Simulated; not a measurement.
# YNb6Ge6, PBE: a self-consistent calculation at fixed positions

Program: an electronic-structure code (development build), plane waves with its own PAW datasets. The cell is a known structure type with other elements put in, at an estimated volume. It was generated, and needn't be a real material.

## Input

Lengths are in Å, energies in eV and positions fractional. Keys for the starting density, mixing and convergence are left out.

```yaml
crystal:
  lattice:
    - [2.680793, 4.643267, 0.0]
    - [-2.680793, 4.643267, 0.0]
    - [0.0, 0.0, 8.858861]
  atoms:
    - { symbol: "Y", position: [0.0, 0.0, 0.5] }
    - { symbol: Nb, position: [0.5, 0.5, 0.25074] }
    - { symbol: Nb, position: [0.5, 0.0, 0.25074] }
    - { symbol: Nb, position: [0.0, 0.5, 0.25074] }
    - { symbol: Nb, position: [0.0, 0.5, 0.74926] }
    - { symbol: Nb, position: [0.5, 0.0, 0.74926] }
    - { symbol: Nb, position: [0.5, 0.5, 0.74926] }
    - { symbol: Ge, position: [0.0, 0.0, 0.17046] }
    - { symbol: Ge, position: [0.0, 0.0, 0.82954] }
    - { symbol: Ge, position: [0.6667, 0.6666, 0.0] }
    - { symbol: Ge, position: [0.3334, 0.3333, 0.0] }
    - { symbol: Ge, position: [0.6667, 0.6666, 0.5] }
    - { symbol: Ge, position: [0.3334, 0.3333, 0.5] }
kpoints:
  mp_grid: { grid: [4, 4, 2], shift: [0.0, 0.0, 0.0] }
magnetization:
  spin_polarized: false
scf:
  occupations: { method: fermi_dirac }
  lower_state_search: "off"
hamiltonian:
  pseudopotentials: { kind: paw }
  xc: pbe
basis:
  ecutwfc: 420
```

## Result

- Free energy: -56936.6638 eV per cell, -4379.7434 eV per atom (its zero depends on the PAW datasets)
- Energy extrapolated to zero smearing: -56936.6067 eV per cell
- Valence electrons: 173
- k-points at the start of the run: 14
- Spin: not polarised

Electrons near each atom are the smooth valence density's integral over a sphere (radii in Å: Y 1.40, Nb 1.40, Ge 1.40). The spheres may overlap, only waves up to 11 Å⁻¹ are summed, and the values aren't ionic charges.

| Atom | Electrons |
|---|---|
| Y 1 | 9.04 |
| Nb 2 | 11.74 |
| Nb 3 | 11.74 |
| Nb 4 | 11.74 |
| Nb 5 | 11.74 |
| Nb 6 | 11.74 |
| Nb 7 | 11.74 |
| Ge 8 | 13.08 |
| Ge 9 | 13.08 |
| Ge 10 | 13.13 |
| Ge 11 | 13.13 |
| Ge 12 | 13.35 |
| Ge 13 | 13.35 |

Long-wave Fourier components of the smooth valence density, as its integral over the cell times exp(-iG·r), in electrons:

| h k l | d, Å | Re | Im |
|---|---|---|---|
| 0 0 1 | 8.859 | 2.47 | 0.00 |
| 0 1 0 | 4.643 | -11.6 | -0.01 |
| 1 0 0 | 4.643 | -11.6 | 0.01 |
| 1 1 0 | 4.643 | -11.6 | 0.00 |
| 0 0 2 | 4.429 | -15.6 | 0.00 |
| 0 1 1 | 4.113 | 3.74 | 0.00 |
| 0 1 -1 | 4.113 | 3.74 | 0.00 |
| 1 0 1 | 4.113 | 3.74 | 0.00 |
| 1 0 -1 | 4.113 | 3.74 | 0.00 |
| 1 1 1 | 4.113 | 3.74 | 0.00 |
| 1 1 -1 | 4.113 | 3.74 | 0.00 |
| 0 1 2 | 3.205 | -10.6 | -0.01 |
| 0 1 -2 | 3.205 | -10.6 | -0.01 |
| 1 0 2 | 3.205 | -10.6 | 0.01 |

This state isn't known to be the ground state.
